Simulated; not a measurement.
# Ge4N4O2, a composed functional: a self-consistent calculation at fixed positions

Program: an electronic-structure code (development build), plane waves with its own PAW datasets. The cell is disordered. It was generated, and needn't be a real material.

## Input

Lengths are in Å, energies in eV and positions fractional. Keys for the starting density, mixing and convergence are left out.

```yaml
crystal:
  lattice:
    - [5.054447, 0.731099, 0.666954]
    - [-0.423095, 5.791313, 0.324136]
    - [-0.301041, 0.220631, 5.05246]
  atoms:
    - { symbol: Ge, position: [0.454576, 0.785679, 0.82162] }
    - { symbol: Ge, position: [0.352436, 0.279398, 0.672796] }
    - { symbol: Ge, position: [0.947153, 0.97127, 0.62021] }
    - { symbol: Ge, position: [0.697374, 0.106321, 0.120612] }
    - { symbol: "N", position: [0.035598, 0.3548, 0.301312] }
    - { symbol: "N", position: [0.050429, 0.560976, 0.920991] }
    - { symbol: "N", position: [0.814915, 0.393725, 0.675883] }
    - { symbol: "N", position: [0.706735, 0.695686, 0.386959] }
    - { symbol: O, position: [0.373511, 0.555167, 0.260666] }
    - { symbol: O, position: [0.076979, 0.814641, 0.18634] }
kpoints:
  mp_grid: { grid: [4, 3, 4], shift: [0.0, 0.5, 0.0] }
magnetization:
  spin_polarized: false
scf:
  occupations: { method: fermi_dirac }
  lower_state_search: "off"
hamiltonian:
  pseudopotentials: { kind: paw }
  xc:
    exchange: { pbe: { weight: 1.0, kappa: 1.086, mu: 0.1524 } }
    correlation: pbe
basis:
  ecutwfc: 420
```

## Result

- Free energy: -19677.5044 eV per cell, -1967.7504 eV per atom (its zero depends on the PAW datasets)
- Energy extrapolated to zero smearing: -19677.4005 eV per cell
- Valence electrons: 88
- k-points at the start of the run: 26
- Spin: not polarised

Electrons near each atom are the smooth valence density's integral over a sphere (radii in Å: Ge 1.40, N 1.02, O 0.95). The spheres may overlap, only waves up to 11 Å⁻¹ are summed, and the values aren't ionic charges.

| Atom | Electrons |
|---|---|
| Ge 1 | 12.39 |
| Ge 2 | 12.38 |
| Ge 3 | 12.44 |
| Ge 4 | 12.38 |
| N 5 | 4.19 |
| N 6 | 4.21 |
| N 7 | 4.26 |
| N 8 | 4.18 |
| O 9 | 5.26 |
| O 10 | 5.29 |

Long-wave Fourier components of the smooth valence density, as the integral over the cell of the density times exp(-iG·r), in electrons:

| h k l | d, Å | Re | Im |
|---|---|---|---|
| 0 1 0 | 5.771 | 7.36 | 1.05 |
| 1 0 0 | 5.123 | -1.30 | 1.74 |
| 0 0 1 | 5.027 | -1.41 | 9.76 |
| 0 1 1 | 3.989 | 2.22 | 8.95 |
| 1 1 0 | 3.971 | 6.67 | 12.1 |
| 1 0 1 | 3.720 | 0.89 | -4.13 |
| 1 -1 0 | 3.705 | 2.66 | 12.5 |
| 0 1 -1 | 3.619 | 0.64 | 1.95 |
| 1 0 -1 | 3.469 | -15.0 | 7.49 |
| 1 1 1 | 3.318 | 9.57 | -3.08 |
| 1 -1 -1 | 3.000 | -25.2 | -2.88 |
| 1 -1 1 | 2.965 | -19.5 | 14.9 |
| 1 1 -1 | 2.947 | -7.45 | 6.92 |
| 0 2 0 | 2.885 | -6.03 | 3.93 |

This state isn't known to be the ground state.
